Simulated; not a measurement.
# O3PbTi, BLYP with spin-orbit coupling: a self-consistent calculation at fixed positions

Program: an electronic-structure code (development build), plane waves with its own PAW datasets. The cell is strained, with displaced atoms. It was generated, and needn't be a real material.

## Input

Lengths are in Å, energies in eV and positions fractional. Keys for the starting density, mixing and convergence are left out.

```yaml
crystal:
  lattice:
    - [3.98680466, 0.00554449, 0.00307616]
    - [0.00554449, 3.99469259, -0.00491168]
    - [0.0032581, -0.00520218, 4.21976687]
  atoms:
    - { symbol: O, position: [0.50675208, 0.00209564, 0.60895299] }
    - { symbol: O, position: [0.00357877, 0.49604707, 0.60933502] }
    - { symbol: O, position: [0.4975439, 0.49941447, 0.13281948] }
    - { symbol: Pb, position: [0.00334496, 0.00439912, 0.00187154] }
    - { symbol: Ti, position: [0.50538942, 0.50566876, 0.52878339], spin: 1, spin_axis: [0.00077, -0.00123, 1.0] }
kpoints:
  mp_grid: { grid: [5, 5, 4], shift: [0.0, 0.0, 0.5] }
magnetization:
  noncollinear: true
  spin_orbit: true
scf:
  occupations: { method: fermi_dirac, width: 0.016 }
hamiltonian:
  pseudopotentials: { kind: paw_fr }
  xc: blyp
basis:
  ecutwfc: 420
```

## Result

- Free energy: -16192.0485 eV per cell, -3238.4097 eV per atom (its zero depends on the PAW datasets)
- Energy extrapolated to zero smearing: -16192.0485 eV per cell
- Valence electrons: 44
- k-points at the start of the run: 100
- Spin: spinor wavefunctions, with every site's spin moment under 0.01 μB

Electrons near each atom are the smooth valence density's integral over a sphere (radii in Å: O 0.95, Pb 1.40, Ti 1.40). The spheres may overlap, only waves up to 11 Å⁻¹ are summed, and the values aren't ionic charges.

| Atom | Electrons |
|---|---|
| O 1 | 5.68 |
| O 2 | 5.68 |
| O 3 | 5.76 |
| Pb 4 | 11.81 |
| Ti 5 | 12.12 |

Long-wave Fourier components of the smooth valence density, as the integral over the cell of the density times exp(-iG·r), in electrons:

| h k l | d, Å | Re | Im |
|---|---|---|---|
| 0 0 1 | 4.220 | -3.65 | 4.21 |
| 0 1 0 | 3.995 | -4.35 | -0.17 |
| 1 0 0 | 3.987 | -4.35 | 0.12 |
| 0 1 -1 | 2.905 | 11.1 | -2.25 |
| 1 0 1 | 2.900 | 11.0 | 1.44 |
| 0 1 1 | 2.897 | 11.1 | 1.60 |
| 1 0 -1 | 2.896 | 11.3 | -2.43 |
| 1 1 0 | 2.826 | 9.46 | -0.50 |
| 1 -1 0 | 2.818 | 9.46 | 0.44 |
| 1 1 -1 | 2.349 | 8.05 | 6.54 |
| 1 1 1 | 2.347 | 8.04 | -6.49 |
| 1 -1 1 | 2.346 | 7.88 | -6.68 |
| 1 -1 -1 | 2.340 | 8.15 | 6.33 |
| 0 0 2 | 2.110 | 10.4 | -11.6 |

This state isn't known to be the ground state.
